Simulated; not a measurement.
# LaPd2Ga2, r2SCAN: a self-consistent calculation at fixed positions

Program: an electronic-structure code (development build), plane waves with its own PAW datasets. The cell is a known structure type with other elements put in, then strained and with its atoms displaced. It was generated, and needn't be a real material.

## Input

Lengths are in Å, energies in eV and positions fractional. Keys for the starting density, mixing and convergence are left out.

```yaml
crystal:
  lattice:
    - [-0.004999, 4.331054, -0.024717]
    - [4.308441, -0.004999, 0.014922]
    - [2.134516, 2.191528, -4.966824]
  atoms:
    - { symbol: La, position: [0.044794, 0.956162, 0.00062] }
    - { symbol: Pd, position: [0.836556, 0.245354, 0.474565] }
    - { symbol: Pd, position: [0.253711, 0.727384, 0.506024] }
    - { symbol: Ga, position: [0.442546, 0.366203, 0.213425] }
    - { symbol: Ga, position: [0.60263, 0.620431, 0.726407] }
kpoints:
  mp_grid: { grid: [5, 5, 4], shift: [0.5, 0.5, 0.5] }
magnetization:
  spin_polarized: false
scf:
  occupations: { method: fermi_dirac }
  lower_state_search: "off"
hamiltonian:
  pseudopotentials: { kind: paw }
  xc: r2scan
basis:
  ecutwfc: 500
```

## Result

- Free energy: -27820.3508 eV per cell, -5564.0702 eV per atom (its zero depends on the PAW datasets)
- Energy extrapolated to zero smearing: -27820.2903 eV per cell
- Valence electrons: 73
- k-points at the start of the run: 50
- Spin: not polarised

Electrons near each atom are the smooth valence density's integral over a sphere (radii in Å: La 1.40, Pd 1.40, Ga 1.40). The spheres may overlap, only waves up to 11 Å⁻¹ are summed, and the values aren't ionic charges.

| Atom | Electrons |
|---|---|
| La 1 | 8.20 |
| Pd 2 | 17.52 |
| Pd 3 | 17.56 |
| Ga 4 | 12.36 |
| Ga 5 | 12.53 |

Long-wave Fourier components of the smooth valence density, as its integral over the cell times exp(-iG·r), in electrons:

| h k l | d, Å | Re | Im |
|---|---|---|---|
| 0 0 1 | 4.962 | -22.1 | -1.71 |
| 1 0 1 | 3.986 | -9.45 | -1.19 |
| 0 1 0 | 3.962 | -10.4 | 0.86 |
| 1 0 0 | 3.953 | -5.50 | -1.08 |
| 0 1 1 | 3.942 | -10.6 | -2.13 |
| 1 -1 0 | 3.058 | -0.93 | 3.05 |
| 1 1 1 | 3.051 | -1.03 | 4.74 |
| 1 0 2 | 2.643 | 17.9 | 2.20 |
| 0 1 -1 | 2.632 | 17.6 | -0.75 |
| 1 -1 1 | 2.618 | 17.9 | -7.87 |
| 0 1 2 | 2.615 | 15.5 | 5.75 |
| 1 0 -1 | 2.614 | 3.12 | -0.79 |
| 1 1 2 | 2.603 | 20.3 | -2.46 |
| 1 1 0 | 2.595 | 26.5 | -4.33 |

This state isn't known to be the ground state.
